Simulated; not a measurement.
# Sr6Pd8, PBE: a self-consistent calculation at fixed positions

Program: an electronic-structure code (development build), plane waves with its own PAW datasets. The cell is a known structure type with other elements put in, at an estimated volume. It was generated, and needn't be a real material.

## Input

Lengths are in Å, energies in eV and positions fractional. Keys for the starting density, mixing and convergence are left out.

```yaml
crystal:
  lattice:
    - [-7.030927, 0.0, 2.87088]
    - [0.0, 0.0, 5.74176]
    - [0.0, 8.541347, 2.87088]
  atoms:
    - { symbol: Sr, position: [0.0, 0.25, 0.0] }
    - { symbol: Sr, position: [0.5, 0.5, 0.5] }
    - { symbol: Pd, position: [0.8376, 0.8348, 0.001] }
    - { symbol: Pd, position: [0.1624, 0.6734, 0.999] }
    - { symbol: Pd, position: [0.6624, 0.9224, 0.501] }
    - { symbol: Pd, position: [0.3376, 0.0858, 0.499] }
    - { symbol: Sr, position: [0.5054, 0.1616, 0.164] }
    - { symbol: Sr, position: [0.4946, 0.831, 0.836] }
    - { symbol: Sr, position: [0.9946, 0.917, 0.664] }
    - { symbol: Sr, position: [0.0054, 0.5756, 0.336] }
    - { symbol: Pd, position: [0.316, 0.4301, 0.8462] }
    - { symbol: Pd, position: [0.684, 0.5923, 0.1538] }
    - { symbol: Pd, position: [0.184, 0.9961, 0.3462] }
    - { symbol: Pd, position: [0.816, 0.5263, 0.6538] }
kpoints:
  mp_grid: { grid: [3, 4, 2], shift: [0.0, 0.0, 0.5] }
magnetization:
  spin_polarized: false
scf:
  occupations: { method: fermi_dirac, width: 0.0343 }
  lower_state_search: "off"
hamiltonian:
  pseudopotentials: { kind: paw }
  xc: pbe
basis:
  ecutwfc: 420
```

## Result

- Free energy: -77047.9231 eV per cell, -5503.4231 eV per atom (its zero depends on the PAW datasets)
- Energy extrapolated to zero smearing: -77047.9159 eV per cell
- Valence electrons: 204
- k-points at the start of the run: 12
- Spin: not polarised

Electrons near each atom are the smooth valence density's integral over a sphere (radii in Å: Sr 1.40, Pd 1.40). The spheres may overlap, only waves up to 11 Å⁻¹ are summed, and the values aren't ionic charges.

| Atom | Electrons |
|---|---|
| Sr 1 | 8.12 |
| Sr 2 | 8.12 |
| Pd 3 | 17.80 |
| Pd 4 | 17.80 |
| Pd 5 | 17.80 |
| Pd 6 | 17.80 |
| Sr 7 | 8.12 |
| Sr 8 | 8.12 |
| Sr 9 | 8.12 |
| Sr 10 | 8.12 |
| Pd 11 | 17.57 |
| Pd 12 | 17.57 |
| Pd 13 | 17.57 |
| Pd 14 | 17.57 |

Long-wave Fourier components of the smooth valence density, as its integral over the cell times exp(-iG·r), in electrons:

| h k l | d, Å | Re | Im |
|---|---|---|---|
| 1 0 1 | 5.428 | 18.0 | 0.00 |
| 1 0 -1 | 5.428 | 18.0 | 0.00 |
| 0 1 0 | 5.076 | 0.81 | 30.8 |
| 0 1 1 | 5.076 | -30.8 | 0.81 |
| 1 1 0 | 5.076 | -30.8 | 0.81 |
| 1 1 1 | 5.076 | 0.81 | 30.8 |
| 0 0 2 | 4.271 | 38.0 | 0.00 |
| 0 1 2 | 3.886 | 30.0 | 28.3 |
| 0 1 -1 | 3.886 | -28.3 | 30.0 |
| 1 1 2 | 3.886 | -28.3 | 30.0 |
| 1 1 -1 | 3.886 | 30.0 | 28.3 |
| 1 0 2 | 3.650 | 46.9 | 0.00 |
| 1 0 -2 | 3.650 | -46.9 | -0.01 |
| 1 -1 0 | 3.552 | 21.2 | -23.7 |

This state isn't known to be the ground state.
